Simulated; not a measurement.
# BiS3, PBE: a self-consistent calculation at fixed positions

Program: an electronic-structure code (development build), plane waves with its own PAW datasets. The system is an isolated atom, molecule or cluster in a periodic box.

## Input

Lengths are in Å, energies in eV and positions fractional. Keys for the starting density, mixing and convergence are left out.

```yaml
crystal:
  lattice:
    - [14.734821, 0.0, 0.0]
    - [0.0, 13.306152, 0.0]
    - [0.0, 0.0, 14.364967]
  atoms:
    - { symbol: Bi, position: [0.525112676, 0.493991265, 0.522193357] }
    - { symbol: S, position: [0.626757228, 0.586682511, 0.617147369] }
    - { symbol: S, position: [0.373242772, 0.486276121, 0.566366799] }
    - { symbol: S, position: [0.575310219, 0.413317489, 0.382852631] }
kpoints:
  mp_grid: { grid: [1, 1, 1], shift: [0.0, 0.0, 0.0] }
magnetization:
  spin_polarized: false
scf:
  occupations: { method: fermi_dirac }
  lower_state_search: "off"
hamiltonian:
  pseudopotentials: { kind: paw }
  xc: pbe
basis:
  ecutwfc: 420
```

## Result

- Free energy: -15099.1177 eV per cell, -3774.7794 eV per atom (its zero depends on the PAW datasets)
- Energy extrapolated to zero smearing: -15098.9816 eV per cell
- Valence electrons: 33
- k-points at the start of the run: 1
- Spin: not polarised

Electrons near each atom are the smooth valence density's integral over a sphere (radii in Å: Bi 1.40, S 1.32). The spheres may overlap, only waves up to 11 Å⁻¹ are summed, and the values aren't ionic charges.

| Atom | Electrons |
|---|---|
| Bi 1 | 12.95 |
| S 2 | 5.09 |
| S 3 | 5.13 |
| S 4 | 5.07 |

Long-wave Fourier components of the smooth valence density, as its integral over the cell times exp(-iG·r), in electrons:

| h k l | d, Å | Re | Im |
|---|---|---|---|
| 1 0 0 | 14.735 | -27.5 | 4.90 |
| 0 0 1 | 14.365 | -28.1 | 4.34 |
| 0 1 0 | 13.306 | -29.9 | -1.03 |
| 1 0 1 | 10.286 | 24.1 | -6.15 |
| 1 0 -1 | 10.286 | 23.4 | -0.58 |
| 1 1 0 | 9.875 | 24.0 | -2.39 |
| 1 -1 0 | 9.875 | 26.1 | -5.17 |
| 0 1 1 | 9.762 | 22.1 | -3.19 |
| 0 1 -1 | 9.762 | 29.4 | 5.12 |
| 1 1 1 | 8.138 | -18.7 | 1.86 |
| 1 1 -1 | 8.138 | -23.4 | 0.90 |
| 1 -1 1 | 8.138 | -25.9 | 8.82 |
| 1 -1 -1 | 8.138 | -19.3 | -1.29 |
| 2 0 0 | 7.367 | 15.2 | -8.21 |

This state isn't known to be the ground state.
